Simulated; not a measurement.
# Ru2Si2Ho, PBE: a self-consistent calculation at fixed positions

Program: an electronic-structure code (development build), plane waves with its own PAW datasets. The cell is strained, with displaced atoms. It was generated, and needn't be a real material.

## Input

Lengths are in Å, energies in eV and positions fractional. Keys for the starting density, mixing and convergence are left out.

```yaml
crystal:
  lattice:
    - [-0.045643, 4.142797, -0.031486]
    - [4.189277, -0.045643, -0.007197]
    - [2.080071, 2.084691, -4.628094]
  atoms:
    - { symbol: Ru, position: [0.751742, 0.254587, 0.503983] }
    - { symbol: Ru, position: [0.250731, 0.775382, 0.488623] }
    - { symbol: Si, position: [0.356848, 0.346383, 0.23476] }
    - { symbol: Si, position: [0.609394, 0.59862, 0.728417] }
    - { symbol: Ho, position: [0.003118, 0.978536, 0.017808] }
kpoints:
  mp_grid: { grid: [5, 5, 4], shift: [0.5, 0.0, 0.5] }
magnetization:
  spin_polarized: false
scf:
  occupations: { method: fermi_dirac }
  lower_state_search: "off"
hamiltonian:
  pseudopotentials: { kind: paw }
  xc: pbe
basis:
  ecutwfc: 420
```

## Result

- Free energy: -24349.1547 eV per cell, -4869.8309 eV per atom (its zero depends on the PAW datasets)
- Energy extrapolated to zero smearing: -24348.7840 eV per cell
- Valence electrons: 61
- k-points at the start of the run: 50
- Spin: not polarised

Electrons near each atom are the smooth valence density's integral over a sphere (radii in Å: Ru 1.40, Si 1.40, Ho 1.40). The spheres may overlap, only waves up to 11 Å⁻¹ are summed, and the values aren't ionic charges.

| Atom | Electrons |
|---|---|
| Ru 1 | 15.56 |
| Ru 2 | 15.56 |
| Si 3 | 4.12 |
| Si 4 | 4.25 |
| Ho 5 | 19.00 |

Long-wave Fourier components of the smooth valence density, as its integral over the cell times exp(-iG·r), in electrons:

| h k l | d, Å | Re | Im |
|---|---|---|---|
| 0 0 1 | 4.608 | -8.86 | -2.51 |
| 0 1 1 | 3.819 | 12.8 | -0.36 |
| 0 1 0 | 3.808 | 14.5 | 1.50 |
| 1 0 1 | 3.800 | 11.8 | -2.65 |
| 1 0 0 | 3.756 | 13.1 | -0.59 |
| 1 -1 0 | 2.978 | -3.65 | -3.93 |
| 1 1 1 | 2.913 | -3.65 | 2.42 |
| 1 -1 1 | 2.511 | 27.2 | -1.32 |
| 1 -1 -1 | 2.491 | 27.5 | 0.51 |
| 1 0 2 | 2.486 | 13.7 | -2.49 |
| 0 1 2 | 2.482 | 11.9 | -0.68 |
| 1 1 2 | 2.478 | 27.3 | -2.20 |
| 0 1 -1 | 2.473 | 10.3 | 3.14 |
| 1 0 -1 | 2.449 | 13.0 | 1.05 |

This state isn't known to be the ground state.
